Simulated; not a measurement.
# Au2Sm2, PBE: a self-consistent calculation at fixed positions

Program: an electronic-structure code (development build), plane waves with its own PAW datasets. The cell is disordered. It was generated, and needn't be a real material.

## Input

Lengths are in Å, energies in eV and positions fractional. Keys for the starting density, mixing and convergence are left out.

```yaml
crystal:
  lattice:
    - [4.246231, 0.72043, 0.051726]
    - [0.21221, 5.225456, -0.333705]
    - [-0.112305, -0.188102, 4.491444]
  atoms:
    - { symbol: Au, position: [0.948416, 0.260679, 0.41275] }
    - { symbol: Au, position: [0.9606, 0.823073, 0.967366] }
    - { symbol: Sm, position: [0.522232, 0.860452, 0.463771] }
    - { symbol: Sm, position: [0.513738, 0.393096, 0.920993] }
kpoints:
  mp_grid: { grid: [4, 4, 4], shift: [0.0, 0.0, 0.0] }
magnetization:
  spin_polarized: false
scf:
  occupations: { method: fermi_dirac }
  lower_state_search: "off"
hamiltonian:
  pseudopotentials: { kind: paw }
  xc: pbe
basis:
  ecutwfc: 420
```

## Result

- Free energy: -42780.9872 eV per cell, -10695.2468 eV per atom (its zero depends on the PAW datasets)
- Energy extrapolated to zero smearing: -42780.2201 eV per cell
- Valence electrons: 70
- k-points at the start of the run: 36
- Spin: not polarised

Electrons near each atom are the smooth valence density's integral over a sphere (radii in Å: Au 1.40, Sm 1.40). The spheres may overlap, only waves up to 11 Å⁻¹ are summed, and the values aren't ionic charges.

| Atom | Electrons |
|---|---|
| Au 1 | 17.91 |
| Au 2 | 17.91 |
| Sm 3 | 13.79 |
| Sm 4 | 13.78 |

Long-wave Fourier components of the smooth valence density, as its integral over the cell times exp(-iG·r), in electrons:

| h k l | d, Å | Re | Im |
|---|---|---|---|
| 0 1 0 | 5.100 | 4.19 | 0.22 |
| 0 0 1 | 4.471 | 0.78 | -1.87 |
| 1 0 0 | 4.215 | 5.86 | 10.9 |
| 1 1 0 | 3.636 | 7.21 | -1.07 |
| 0 1 -1 | 3.551 | -1.92 | 13.7 |
| 0 1 1 | 3.200 | -10.3 | 6.36 |
| 1 0 1 | 3.071 | 3.73 | -6.66 |
| 1 0 -1 | 3.063 | 1.16 | 4.80 |
| 1 -1 0 | 2.964 | 4.76 | 3.27 |
| 1 1 -1 | 2.927 | 23.7 | 26.2 |
| 1 1 1 | 2.726 | 0.54 | 31.4 |
| 0 2 0 | 2.550 | -15.5 | 23.4 |
| 1 -1 1 | 2.545 | 27.9 | -18.8 |
| 1 2 0 | 2.412 | -18.1 | -9.45 |

This state isn't known to be the ground state.
